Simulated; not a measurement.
# LiAg2In, PBEsol: a self-consistent calculation at fixed positions

Program: an electronic-structure code (development build), plane waves with its own PAW datasets. The cell is a known structure type with other elements put in, at an estimated volume, with no exact symmetry. It was generated, and needn't be a real material.

## Input

Lengths are in Å, energies in eV and positions fractional. Keys for the starting density, mixing and convergence are left out.

```yaml
crystal:
  lattice:
    - [-0.02670941, 3.34854763, 3.38725489]
    - [3.20419313, 0.09820924, 3.26233624]
    - [3.23753248, 3.25696833, 0.06486989]
  atoms:
    - { symbol: Li, position: [0.066866, 0.992493, 0.990422] }
    - { symbol: Ag, position: [0.339906, 0.186358, 0.24823] }
    - { symbol: Ag, position: [0.790772, 0.798707, 0.658273] }
    - { symbol: In, position: [0.467006, 0.573954, 0.542457] }
kpoints:
  mp_grid: { grid: [5, 5, 5], shift: [0.5, 0.5, 0.5] }
magnetization:
  spin_polarized: false
scf:
  occupations: { method: fermi_dirac }
  lower_state_search: "off"
hamiltonian:
  pseudopotentials: { kind: paw }
  xc: pbesol
basis:
  ecutwfc: 420
```

## Result

- Free energy: -20772.4012 eV per cell, -5193.1003 eV per atom (its zero depends on the PAW datasets)
- Energy extrapolated to zero smearing: -20772.3773 eV per cell
- Valence electrons: 54
- k-points at the start of the run: 63
- Spin: not polarised

Electrons near each atom are the smooth valence density's integral over a sphere (radii in Å: Li 1.40, Ag 1.40, In 1.40). The spheres may overlap, only waves up to 11 Å⁻¹ are summed, and the values aren't ionic charges.

| Atom | Electrons |
|---|---|
| Li 1 | 2.85 |
| Ag 2 | 18.32 |
| Ag 3 | 18.17 |
| In 4 | 11.84 |

Long-wave Fourier components of the smooth valence density, as the integral over the cell of the density times exp(-iG·r), in electrons:

| h k l | d, Å | Re | Im |
|---|---|---|---|
| 1 0 0 | 3.856 | -11.1 | -0.93 |
| 1 1 1 | 3.814 | -3.38 | 3.70 |
| 0 0 1 | 3.716 | -14.2 | 0.13 |
| 0 1 0 | 3.666 | 4.11 | 4.52 |
| 1 1 0 | 3.288 | -14.9 | 6.55 |
| 1 0 1 | 3.250 | -14.1 | 1.64 |
| 0 1 1 | 3.234 | -17.0 | -14.1 |
| 2 1 1 | 2.381 | 24.5 | -12.1 |
| 1 0 -1 | 2.327 | 21.6 | -10.9 |
| 1 1 2 | 2.296 | 23.4 | -0.34 |
| 1 -1 0 | 2.289 | 21.2 | -4.80 |
| 1 2 1 | 2.284 | 23.5 | -5.51 |
| 0 1 -1 | 2.247 | 21.9 | -4.88 |
| 2 1 0 | 2.020 | -4.28 | -0.29 |

This state isn't known to be the ground state.
